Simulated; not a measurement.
# Na2Ge2Au2, PBE: a self-consistent calculation at fixed positions

Program: an electronic-structure code (development build), plane waves with its own PAW datasets. The cell is strained, with displaced atoms. It was generated, and needn't be a real material.

## Input

Lengths are in Å, energies in eV and positions fractional. Keys for the starting density, mixing and convergence are left out.

```yaml
crystal:
  lattice:
    - [-2.192369, 3.584051, 3.942653]
    - [4.354537, 0.048257, -0.064112]
    - [2.271357, 3.751424, -4.057134]
  atoms:
    - { symbol: Na, position: [0.574602, 0.514565, 0.42852] }
    - { symbol: Na, position: [0.252312, 0.790833, 0.716316] }
    - { symbol: Ge, position: [0.638059, 0.265918, 0.019039] }
    - { symbol: Ge, position: [0.009636, 0.262451, 0.357446] }
    - { symbol: Au, position: [0.258411, 0.046635, 0.202919] }
    - { symbol: Au, position: [0.806395, 0.016279, 0.773073] }
kpoints:
  mp_grid: { grid: [4, 5, 4], shift: [0.0, 0.5, 0.0] }
magnetization:
  spin_polarized: false
scf:
  occupations: { method: fermi_dirac }
  lower_state_search: "off"
hamiltonian:
  pseudopotentials: { kind: paw }
  xc: pbe
basis:
  ecutwfc: 420
```

## Result

- Free energy: -37862.4927 eV per cell, -6310.4155 eV per atom (its zero depends on the PAW datasets)
- Energy extrapolated to zero smearing: -37862.4603 eV per cell
- Valence electrons: 84
- k-points at the start of the run: 42
- Spin: not polarised

Electrons near each atom are the smooth valence density's integral over a sphere (radii in Å: Na 1.40, Ge 1.40, Au 1.40). The spheres may overlap, only waves up to 11 Å⁻¹ are summed, and the values aren't ionic charges.

| Atom | Electrons |
|---|---|
| Na 1 | 8.41 |
| Na 2 | 8.34 |
| Ge 3 | 13.00 |
| Ge 4 | 12.93 |
| Au 5 | 17.97 |
| Au 6 | 17.83 |

Long-wave Fourier components of the smooth valence density, as its integral over the cell times exp(-iG·r), in electrons:

| h k l | d, Å | Re | Im |
|---|---|---|---|
| 0 0 1 | 5.466 | 2.74 | -6.18 |
| 1 0 0 | 5.304 | 1.85 | 3.27 |
| 1 0 -1 | 3.965 | 10.2 | 4.52 |
| 1 -1 -1 | 3.861 | 7.86 | -5.34 |
| 0 1 1 | 3.778 | -7.34 | -0.69 |
| 0 1 0 | 3.771 | 19.8 | -19.4 |
| 1 -1 0 | 3.708 | -1.32 | -1.39 |
| 1 0 1 | 3.666 | -24.2 | 5.53 |
| 1 -1 -2 | 2.791 | 16.7 | -17.8 |
| 0 0 2 | 2.733 | -14.1 | 6.20 |
| 2 -1 -1 | 2.720 | 13.4 | -11.9 |
| 0 1 2 | 2.704 | -17.3 | -17.1 |
| 0 1 -1 | 2.697 | 25.0 | -11.9 |
| 1 1 0 | 2.682 | 18.6 | -9.31 |

This state isn't known to be the ground state.
